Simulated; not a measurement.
# Cs4Hg4Br11, r2SCAN: a self-consistent calculation at fixed positions

Program: an electronic-structure code (development build), plane waves with its own PAW datasets. The cell is a crystal's, with a point defect. It was generated, and needn't be a real material.

## Input

Lengths are in Å, energies in eV and positions fractional. Keys for the starting density, mixing and convergence are left out.

```yaml
crystal:
  lattice:
    - [5.717104, 0.035663, -5.705394]
    - [0.155143, 11.987383, 0.083818]
    - [5.710926, 0.11948, 5.699216]
  atoms:
    - { symbol: Cs, position: [0.94665, 0.017796, 0.00356] }
    - { symbol: Cs, position: [0.987591, 0.51093, 0.992439] }
    - { symbol: Cs, position: [0.452266, 0.999599, 0.505865] }
    - { symbol: Cs, position: [0.461485, 0.514021, 0.474098] }
    - { symbol: Hg, position: [0.990275, 0.235218, 0.475485] }
    - { symbol: Hg, position: [0.996008, 0.738712, 0.502879] }
    - { symbol: Hg, position: [0.513183, 0.261983, 0.024867] }
    - { symbol: Hg, position: [0.495779, 0.777073, 0.985248] }
    - { symbol: Br, position: [0.253531, 0.249382, 0.76474] }
    - { symbol: Br, position: [0.203543, 0.750487, 0.737084] }
    - { symbol: Br, position: [0.738453, 0.24908, 0.200022] }
    - { symbol: Br, position: [0.719325, 0.772096, 0.20488] }
    - { symbol: Br, position: [0.978955, 0.979878, 0.546899] }
    - { symbol: Br, position: [0.968124, 0.484449, 0.490794] }
    - { symbol: Br, position: [0.461794, 0.972014, 0.028366] }
    - { symbol: Br, position: [0.511674, 0.492085, 0.03286] }
    - { symbol: Br, position: [0.234374, 0.26092, 0.263663] }
    - { symbol: Br, position: [0.740511, 0.246195, 0.755389] }
    - { symbol: Br, position: [0.744916, 0.73642, 0.753257] }
kpoints:
  mp_grid: { grid: [3, 2, 3], shift: [0.0, 0.5, 0.5] }
magnetization:
  spin_polarized: false
scf:
  occupations: { method: fermi_dirac }
  lower_state_search: "off"
hamiltonian:
  pseudopotentials: { kind: paw }
  xc: r2scan
basis:
  ecutwfc: 500
```

## Result

- Free energy: -108795.9529 eV per cell, -5726.1028 eV per atom (its zero depends on the PAW datasets)
- Energy extrapolated to zero smearing: -108795.9148 eV per cell
- Valence electrons: 193
- k-points at the start of the run: 9
- Spin: not polarised

Electrons near each atom are the smooth valence density's integral over a sphere (radii in Å: Cs 1.40, Hg 1.40, Br 1.40). The spheres may overlap, only waves up to 11 Å⁻¹ are summed, and the values aren't ionic charges.

| Atom | Electrons |
|---|---|
| Cs 1 | 6.67 |
| Cs 2 | 6.66 |
| Cs 3 | 6.66 |
| Cs 4 | 6.66 |
| Hg 5 | 18.37 |
| Hg 6 | 18.44 |
| Hg 7 | 18.56 |
| Hg 8 | 18.57 |
| Br 9 | 6.01 |
| Br 10 | 6.10 |
| Br 11 | 6.25 |
| Br 12 | 6.11 |
| Br 13 | 6.03 |
| Br 14 | 6.02 |
| Br 15 | 6.18 |
| Br 16 | 6.07 |
| Br 17 | 6.08 |
| Br 18 | 6.04 |
| Br 19 | 6.07 |

Long-wave Fourier components of the smooth valence density, as its integral over the cell times exp(-iG·r), in electrons:

| h k l | d, Å | Re | Im |
|---|---|---|---|
| 0 1 0 | 11.983 | 2.19 | -5.61 |
| 1 0 0 | 8.077 | 0.30 | 9.27 |
| 0 0 1 | 8.066 | 3.58 | 1.70 |
| 0 1 1 | 6.783 | -11.8 | 1.20 |
| 1 1 0 | 6.724 | -4.40 | -0.66 |
| 1 -1 0 | 6.671 | 1.54 | 0.26 |
| 0 1 -1 | 6.603 | 14.9 | -4.02 |
| 0 2 0 | 5.992 | -59.6 | 5.37 |
| 1 0 1 | 5.713 | -61.3 | 11.5 |
| 1 0 -1 | 5.702 | -70.8 | 1.70 |
| 1 1 1 | 5.210 | -1.43 | 3.69 |
| 1 -1 -1 | 5.178 | -6.47 | 6.56 |
| 1 1 -1 | 5.120 | 0.23 | -4.61 |
| 1 -1 1 | 5.104 | 0.17 | -3.44 |

This state isn't known to be the ground state.
